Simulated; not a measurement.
# LiN6B3Eu4, a composed functional: a self-consistent calculation at fixed positions

Program: an electronic-structure code (development build), plane waves with its own PAW datasets. The cell is strained, with displaced atoms. It was generated, and needn't be a real material.

## Input

Lengths are in Å, energies in eV and positions fractional. Keys for the starting density, mixing and convergence are left out.

```yaml
crystal:
  lattice:
    - [-3.960324, 3.755635, 3.548729]
    - [4.086716, -3.836805, 3.756291]
    - [3.734522, 3.611003, -3.629899]
  atoms:
    - { symbol: Li, position: [0.021985, 0.996904, 0.9866] }
    - { symbol: "N", position: [0.991868, 0.32267, 0.306756] }
    - { symbol: "N", position: [0.344022, 0.021613, 0.31777] }
    - { symbol: "N", position: [0.978654, 0.674813, 0.657715] }
    - { symbol: "N", position: [0.704787, 0.008145, 0.705139] }
    - { symbol: "N", position: [0.318639, 0.335093, 0.017826] }
    - { symbol: "N", position: [0.659576, 0.650649, 0.985057] }
    - { symbol: B, position: [0.996775, 0.482665, 0.479656] }
    - { symbol: B, position: [0.517522, 0.002125, 0.484361] }
    - { symbol: B, position: [0.493125, 0.514457, 0.013541] }
    - { symbol: Eu, position: [0.510756, 0.487333, 0.500381] }
    - { symbol: Eu, position: [0.497694, 0.986582, 0.03151] }
    - { symbol: Eu, position: [0.000923, 0.998267, 0.501435] }
    - { symbol: Eu, position: [0.002903, 0.478161, 0.980632] }
kpoints:
  mp_grid: { grid: [4, 4, 4], shift: [0.0, 0.0, 0.5] }
magnetization:
  spin_polarized: false
scf:
  occupations: { method: fermi_dirac, width: 0.0906 }
  lower_state_search: "off"
hamiltonian:
  pseudopotentials: { kind: paw }
  xc: { exchange: { pbe: 0.12, b88: 0.88 }, correlation: lyp }
total_charge: 1
basis:
  ecutwfc: 420
```

## Result

- Free energy: -38121.6935 eV per cell, -2722.9781 eV per atom (its zero depends on the PAW datasets)
- Energy extrapolated to zero smearing: -38121.0233 eV per cell
- Valence electrons: 109
- k-points at the start of the run: 32
- Spin: not polarised

Electrons near each atom are the smooth valence density's integral over a sphere (radii in Å: Li 1.40, N 1.02, B 1.15, Eu 1.40). The spheres may overlap, only waves up to 11 Å⁻¹ are summed, and the values aren't ionic charges.

| Atom | Electrons |
|---|---|
| Li 1 | 2.76 |
| N 2 | 5.15 |
| N 3 | 5.11 |
| N 4 | 4.89 |
| N 5 | 4.88 |
| N 6 | 5.14 |
| N 7 | 5.21 |
| B 8 | 4.06 |
| B 9 | 3.99 |
| B 10 | 5.01 |
| Eu 11 | 14.71 |
| Eu 12 | 14.74 |
| Eu 13 | 14.67 |
| Eu 14 | 14.70 |

Long-wave Fourier components of the smooth valence density, as its integral over the cell times exp(-iG·r), in electrons:

| h k l | d, Å | Re | Im |
|---|---|---|---|
| 1 -1 0 | 5.519 | 2.19 | 1.35 |
| 0 1 0 | 5.421 | 0.36 | -2.78 |
| 1 0 -1 | 5.248 | 2.10 | -7.75 |
| 0 1 -1 | 5.236 | 1.77 | 3.37 |
| 0 0 1 | 5.203 | 1.82 | -1.66 |
| 1 0 0 | 5.129 | 1.12 | 1.44 |
| 1 -1 -1 | 3.904 | -27.7 | 3.16 |
| 1 -1 1 | 3.678 | -27.4 | 7.84 |
| 1 1 -1 | 3.650 | -26.3 | -6.40 |
| 1 -2 0 | 3.232 | -11.6 | -0.49 |
| 2 -1 -1 | 3.134 | -9.94 | 1.36 |
| 1 -2 1 | 3.126 | -11.7 | -0.57 |
| 0 2 -1 | 3.100 | -8.87 | 3.20 |
| 0 1 1 | 3.079 | -11.0 | -2.50 |

This state isn't known to be the ground state.
